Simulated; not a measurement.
# Ni2F6, r2SCAN: a self-consistent calculation at fixed positions

Program: an electronic-structure code (development build), plane waves with its own PAW datasets. The cell is a known structure type with other elements put in, at an estimated volume. It was generated, and needn't be a real material.

## Input

Lengths are in Å, energies in eV and positions fractional. Keys for the starting density, mixing and convergence are left out.

```yaml
crystal:
  lattice:
    - [0.0, 3.66673984, 3.66673984]
    - [3.66673984, 0.0, 3.66673984]
    - [3.66673984, 3.66673984, 0.0]
  atoms:
    - { symbol: Ni, position: [0.0, 0.0, 0.0], spin: 3.0 }
    - { symbol: Ni, position: [0.5, 0.5, 0.5], spin: 3.0 }
    - { symbol: F, position: [0.75, 0.25, 0.25] }
    - { symbol: F, position: [0.25, 0.75, 0.75] }
    - { symbol: F, position: [0.25, 0.75, 0.25] }
    - { symbol: F, position: [0.75, 0.25, 0.75] }
    - { symbol: F, position: [0.25, 0.25, 0.75] }
    - { symbol: F, position: [0.75, 0.75, 0.25] }
kpoints:
  mp_grid: { grid: [4, 4, 4], shift: [0.0, 0.0, 0.0] }
magnetization:
  spin_polarized: true
scf:
  occupations: { method: fermi_dirac }
hamiltonian:
  pseudopotentials: { kind: paw }
  xc: r2scan
basis:
  ecutwfc: 500
```

## Result

- Free energy: -16546.5599 eV per cell, -2068.3200 eV per atom (its zero depends on the PAW datasets)
- Energy extrapolated to zero smearing: -16546.5267 eV per cell
- Valence electrons: 78
- k-points at the start of the run: 8
- Spin: collinear
- Total spin moment of the cell: about 2.0 μB

Electrons near each atom are the smooth valence density's integral over a sphere (radii in Å: Ni 1.38, F 0.96). The spheres may overlap, only waves up to 11 Å⁻¹ are summed, and the values aren't ionic charges. The spin moments are the program's own, from other spheres that don't overlap.

| Atom | Electrons | Spin moment, μB |
|---|---|---|
| Ni 1 | 18.91 | 1.01 |
| Ni 2 | 18.91 | 1.01 |
| F 3 | 6.77 | -0.02 |
| F 4 | 6.77 | -0.02 |
| F 5 | 6.77 | -0.02 |
| F 6 | 6.77 | -0.02 |
| F 7 | 6.77 | -0.02 |
| F 8 | 6.77 | -0.02 |

Long-wave Fourier components of the smooth valence density, as the integral over the cell of the density times exp(-iG·r), in electrons:

| h k l | d, Å | Re | Im |
|---|---|---|---|
| 1 1 0 | 3.667 | 40.5 | 0.00 |
| 0 1 1 | 3.667 | 40.5 | 0.00 |
| 1 0 1 | 3.667 | 40.5 | 0.00 |
| 1 -1 0 | 2.593 | 14.6 | 0.00 |
| 1 2 1 | 2.593 | 14.6 | 0.00 |
| 2 1 1 | 2.593 | 14.6 | 0.00 |
| 0 1 -1 | 2.593 | 14.6 | 0.00 |
| 1 0 -1 | 2.593 | 14.6 | 0.00 |
| 1 1 2 | 2.593 | 14.6 | 0.00 |
| 0 2 0 | 2.117 | -3.58 | 0.00 |
| 2 0 0 | 2.117 | -3.58 | 0.00 |
| 2 2 2 | 2.117 | -3.58 | 0.00 |
| 0 0 2 | 2.117 | -3.58 | 0.00 |
| 2 2 0 | 1.833 | 41.0 | 0.00 |

This state isn't known to be the ground state.
